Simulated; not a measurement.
# As2FI5, r2SCAN: a self-consistent calculation at fixed positions

Program: an electronic-structure code (development build), plane waves with its own PAW datasets. The cell is a crystal's, with a point defect. It was generated, and needn't be a real material.

## Input

Lengths are in Å, energies in eV and positions fractional. Keys for the starting density, mixing and convergence are left out.

```yaml
crystal:
  lattice:
    - [3.511524, 5.904341, 0.005974]
    - [-3.499471, 5.897382, -0.051907]
    - [0.053361, -3.960197, 6.94728]
  atoms:
    - { symbol: As, position: [0.169677, 0.235251, 0.585713] }
    - { symbol: As, position: [0.817565, 0.793229, 0.403192] }
    - { symbol: F, position: [0.446909, 0.09037, 0.275078] }
    - { symbol: I, position: [0.746208, 0.438224, 0.25499] }
    - { symbol: I, position: [0.067026, 0.725426, 0.252947] }
    - { symbol: I, position: [0.549724, 0.915447, 0.728399] }
    - { symbol: I, position: [0.246074, 0.545213, 0.750772] }
    - { symbol: I, position: [0.971796, 0.238216, 0.752659] }
kpoints:
  mp_grid: { grid: [3, 3, 3], shift: [0.0, 0.5, 0.5] }
magnetization:
  spin_polarized: false
scf:
  occupations: { method: methfessel_paxton, width: 0.0376 }
  lower_state_search: "off"
hamiltonian:
  pseudopotentials: { kind: paw }
  xc: r2scan
total_charge: 1
basis:
  ecutwfc: 500
```

## Result

- Free energy: -48179.1068 eV per cell, -6022.3883 eV per atom (its zero depends on the PAW datasets)
- Energy extrapolated to zero smearing: -48179.1065 eV per cell
- Valence electrons: 121
- k-points at the start of the run: 14
- Spin: not polarised

Electrons near each atom are the smooth valence density's integral over a sphere (radii in Å: As 1.40, F 0.96, I 1.40). The spheres may overlap, only waves up to 11 Å⁻¹ are summed, and the values aren't ionic charges.

| Atom | Electrons |
|---|---|
| As 1 | 14.56 |
| As 2 | 14.06 |
| F 3 | 6.54 |
| I 4 | 15.08 |
| I 5 | 15.16 |
| I 6 | 15.00 |
| I 7 | 15.32 |
| I 8 | 15.20 |

Long-wave Fourier components of the smooth valence density, as its integral over the cell times exp(-iG·r), in electrons:

| h k l | d, Å | Re | Im |
|---|---|---|---|
| 0 0 1 | 6.931 | -26.4 | 7.43 |
| 1 0 0 | 5.810 | 18.9 | -0.69 |
| 0 1 0 | 5.756 | -5.39 | 1.59 |
| 1 1 -1 | 5.688 | 6.24 | 9.11 |
| 0 1 -1 | 5.252 | -27.2 | -7.67 |
| 1 0 -1 | 5.195 | -32.2 | 4.54 |
| 1 1 0 | 5.115 | -24.0 | 0.07 |
| 1 0 1 | 3.958 | 16.5 | -4.61 |
| 1 1 -2 | 3.916 | 8.75 | -1.92 |
| 0 1 1 | 3.900 | 13.6 | 6.50 |
| 1 -1 0 | 3.505 | -5.31 | 8.40 |
| 0 0 2 | 3.466 | -52.5 | 0.89 |
| 0 1 -2 | 3.451 | 25.9 | -2.62 |
| 2 1 -1 | 3.434 | -9.10 | -4.91 |

This state isn't known to be the ground state.
